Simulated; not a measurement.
# S6Rb4, r2SCAN: a self-consistent calculation at fixed positions

Program: an electronic-structure code (development build), plane waves with its own PAW datasets. The cell is strained, with displaced atoms. It was generated, and needn't be a real material.

## Input

Lengths are in Å, energies in eV and positions fractional. Keys for the starting density, mixing and convergence are left out.

```yaml
crystal:
  lattice:
    - [3.696386, 5.085275, -0.032893]
    - [3.791793, -5.154363, -0.094946]
    - [0.132195, -0.046466, -7.641768]
  atoms:
    - { symbol: S, position: [0.061683, 0.381469, 0.151865] }
    - { symbol: S, position: [0.939664, 0.613358, 0.650394] }
    - { symbol: S, position: [0.616448, 0.939561, 0.15126] }
    - { symbol: S, position: [0.386244, 0.058341, 0.649415] }
    - { symbol: Rb, position: [0.569807, 0.430118, 0.315327] }
    - { symbol: Rb, position: [0.427571, 0.56846, 0.815081] }
    - { symbol: Rb, position: [0.109933, 0.897586, 0.03868] }
    - { symbol: Rb, position: [0.893423, 0.1044, 0.536802] }
    - { symbol: S, position: [0.797818, 0.203338, 0.000236] }
    - { symbol: S, position: [0.207797, 0.792215, 0.501422] }
kpoints:
  mp_grid: { grid: [3, 3, 3], shift: [0.0, 0.5, 0.5] }
magnetization:
  spin_polarized: false
scf:
  occupations: { method: fermi_dirac }
  lower_state_search: "off"
hamiltonian:
  pseudopotentials: { kind: paw }
  xc: r2scan
basis:
  ecutwfc: 500
```

## Result

- Free energy: -18556.3453 eV per cell, -1855.6345 eV per atom (its zero depends on the PAW datasets)
- Energy extrapolated to zero smearing: -18556.3453 eV per cell
- Valence electrons: 72
- k-points at the start of the run: 14
- Spin: not polarised

Electrons near each atom are the smooth valence density's integral over a sphere (radii in Å: S 1.32, Rb 1.40). The spheres may overlap, only waves up to 11 Å⁻¹ are summed, and the values aren't ionic charges.

| Atom | Electrons |
|---|---|
| S 1 | 5.41 |
| S 2 | 5.45 |
| S 3 | 5.45 |
| S 4 | 5.40 |
| Rb 5 | 7.47 |
| Rb 6 | 7.47 |
| Rb 7 | 7.49 |
| Rb 8 | 7.49 |
| S 9 | 5.55 |
| S 10 | 5.54 |

Long-wave Fourier components of the smooth valence density, as its integral over the cell times exp(-iG·r), in electrons:

| h k l | d, Å | Re | Im |
|---|---|---|---|
| 0 0 1 | 7.638 | -0.12 | -0.11 |
| 0 1 0 | 6.095 | 3.09 | -0.15 |
| 1 0 0 | 5.990 | 2.83 | -0.25 |
| 1 -1 0 | 5.119 | -4.45 | 0.41 |
| 0 1 1 | 4.847 | -5.16 | -0.29 |
| 1 0 1 | 4.761 | 5.30 | -0.30 |
| 0 1 -1 | 4.685 | 5.37 | 0.06 |
| 1 0 -1 | 4.667 | -5.02 | -0.27 |
| 1 -1 -1 | 4.275 | -0.51 | 5.44 |
| 1 -1 1 | 4.229 | 0.96 | 4.88 |
| 0 0 2 | 3.819 | 4.65 | -11.0 |
| 1 1 0 | 3.742 | 14.3 | -0.17 |
| 1 1 1 | 3.407 | -0.11 | -0.23 |
| 1 1 -1 | 3.316 | 0.19 | -0.21 |

This state isn't known to be the ground state.
